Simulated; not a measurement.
# Zr2B4, PBE: a self-consistent calculation at fixed positions

Program: an electronic-structure code (development build), plane waves with its own PAW datasets. The cell is a known structure type with other elements put in, at an estimated volume, with no exact symmetry. It was generated, and needn't be a real material.

## Input

Lengths are in Å, energies in eV and positions fractional. Keys for the starting density, mixing and convergence are left out.

```yaml
crystal:
  lattice:
    - [1.61191122, 2.72084978, -3.62000751]
    - [-1.66646975, 2.72845436, -0.01856832]
    - [1.65249999, 2.69649296, 3.61928939]
  atoms:
    - { symbol: Zr, position: [0.017719, 0.956442, 0.02709] }
    - { symbol: Zr, position: [0.516376, 0.960664, 0.516695] }
    - { symbol: B, position: [0.424067, 0.360994, 0.898691] }
    - { symbol: B, position: [0.902161, 0.356386, 0.409859] }
    - { symbol: B, position: [0.102769, 0.62164, 0.589785] }
    - { symbol: B, position: [0.61838, 0.63181, 0.086849] }
kpoints:
  mp_grid: { grid: [4, 6, 4], shift: [0.5, 0.0, 0.0] }
magnetization:
  spin_polarized: false
scf:
  occupations: { method: methfessel_paxton, width: 0.072 }
hamiltonian:
  pseudopotentials: { kind: paw }
  xc: pbe
basis:
  ecutwfc: 420
```

## Result

- Free energy: -8996.6623 eV per cell, -1499.4437 eV per atom (its zero depends on the PAW datasets)
- Energy extrapolated to zero smearing: -8996.6622 eV per cell
- Valence electrons: 36
- k-points at the start of the run: 48
- Spin: not polarised

Electrons near each atom are the smooth valence density's integral over a sphere (radii in Å: Zr 1.40, B 1.15). The spheres may overlap, only waves up to 11 Å⁻¹ are summed, and the values aren't ionic charges.

| Atom | Electrons |
|---|---|
| Zr 1 | 10.26 |
| Zr 2 | 10.28 |
| B 3 | 3.12 |
| B 4 | 3.19 |
| B 5 | 3.12 |
| B 6 | 3.18 |

Long-wave Fourier components of the smooth valence density, as its integral over the cell times exp(-iG·r), in electrons:

| h k l | d, Å | Re | Im |
|---|---|---|---|
| 0 0 1 | 4.447 | -0.15 | -0.40 |
| 1 0 0 | 4.421 | -0.03 | 0.35 |
| 1 0 -1 | 3.619 | 7.42 | 1.18 |
| 1 1 0 | 2.934 | -0.02 | 0.05 |
| 0 1 1 | 2.909 | 0.15 | -0.20 |
| 0 1 0 | 2.835 | 7.16 | 2.71 |
| 1 0 1 | 2.805 | 8.70 | -2.56 |
| 1 1 1 | 2.718 | 8.22 | 0.18 |
| 1 1 -1 | 2.246 | 9.48 | 2.11 |
| 0 0 2 | 2.223 | 8.50 | -2.00 |
| 1 0 -2 | 2.221 | 0.01 | 0.70 |
| 1 -1 -1 | 2.218 | 9.57 | -2.03 |
| 2 0 -1 | 2.212 | 0.01 | -0.14 |
| 2 0 0 | 2.211 | 8.27 | -1.74 |

This state isn't known to be the ground state.
